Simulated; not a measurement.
# Sn4K2, a composed functional: a self-consistent calculation at fixed positions

Program: an electronic-structure code (development build), plane waves with its own PAW datasets. The cell is a known structure type with other elements put in, then strained and with its atoms displaced. It was generated, and needn't be a real material.

## Input

Lengths are in Å, energies in eV and positions fractional. Keys for the starting density, mixing and convergence are left out.

```yaml
crystal:
  lattice:
    - [5.183182, 0.00768, -0.025228]
    - [-2.58494, 4.423886, 0.005876]
    - [-0.039903, -0.012306, 8.042862]
  atoms:
    - { symbol: Sn, position: [0.290715, 0.738805, 0.435322] }
    - { symbol: Sn, position: [0.618366, 0.258627, 0.989626] }
    - { symbol: Sn, position: [0.18637, 0.61397, 0.044333] }
    - { symbol: Sn, position: [0.709042, 0.361741, 0.588672] }
    - { symbol: K, position: [0.075619, 0.063893, 0.221705] }
    - { symbol: K, position: [0.92298, 0.904566, 0.762795] }
kpoints:
  mp_grid: { grid: [4, 4, 3], shift: [0.5, 0.5, 0.5] }
magnetization:
  spin_polarized: false
scf:
  occupations: { method: fermi_dirac }
  lower_state_search: "off"
hamiltonian:
  pseudopotentials: { kind: paw }
  xc:
    exchange: { pbe: { weight: 1.0, kappa: 0.813, mu: 0.1869 } }
    correlation: pbesol
basis:
  ecutwfc: 420
```

## Result

- Free energy: -27088.5103 eV per cell, -4514.7517 eV per atom (its zero depends on the PAW datasets)
- Energy extrapolated to zero smearing: -27088.4560 eV per cell
- Valence electrons: 74
- k-points at the start of the run: 24
- Spin: not polarised

Electrons near each atom are the smooth valence density's integral over a sphere (radii in Å: Sn 1.40, K 1.40). The spheres may overlap, only waves up to 11 Å⁻¹ are summed, and the values aren't ionic charges.

| Atom | Electrons |
|---|---|
| Sn 1 | 12.20 |
| Sn 2 | 12.33 |
| Sn 3 | 12.36 |
| Sn 4 | 12.21 |
| K 5 | 7.99 |
| K 6 | 7.95 |

Long-wave Fourier components of the smooth valence density, as its integral over the cell times exp(-iG·r), in electrons:

| h k l | d, Å | Re | Im |
|---|---|---|---|
| 0 0 1 | 8.043 | 4.52 | -0.88 |
| 1 0 0 | 4.479 | 2.58 | -2.59 |
| 1 -1 0 | 4.467 | -19.3 | -10.1 |
| 0 1 0 | 4.428 | -4.80 | -0.03 |
| 0 0 2 | 4.021 | 17.9 | -6.93 |
| 1 0 -1 | 3.930 | 19.8 | 0.15 |
| 1 -1 -1 | 3.917 | -7.35 | -2.44 |
| 1 0 1 | 3.897 | -15.1 | -3.53 |
| 1 -1 1 | 3.894 | 7.64 | 3.19 |
| 0 1 -1 | 3.884 | -4.81 | -4.84 |
| 0 1 1 | 3.874 | 4.27 | -8.02 |
| 1 0 -2 | 3.007 | -21.1 | -0.09 |
| 1 -1 -2 | 2.999 | -23.1 | -4.27 |
| 0 1 -2 | 2.981 | -8.02 | -8.18 |

This state isn't known to be the ground state.
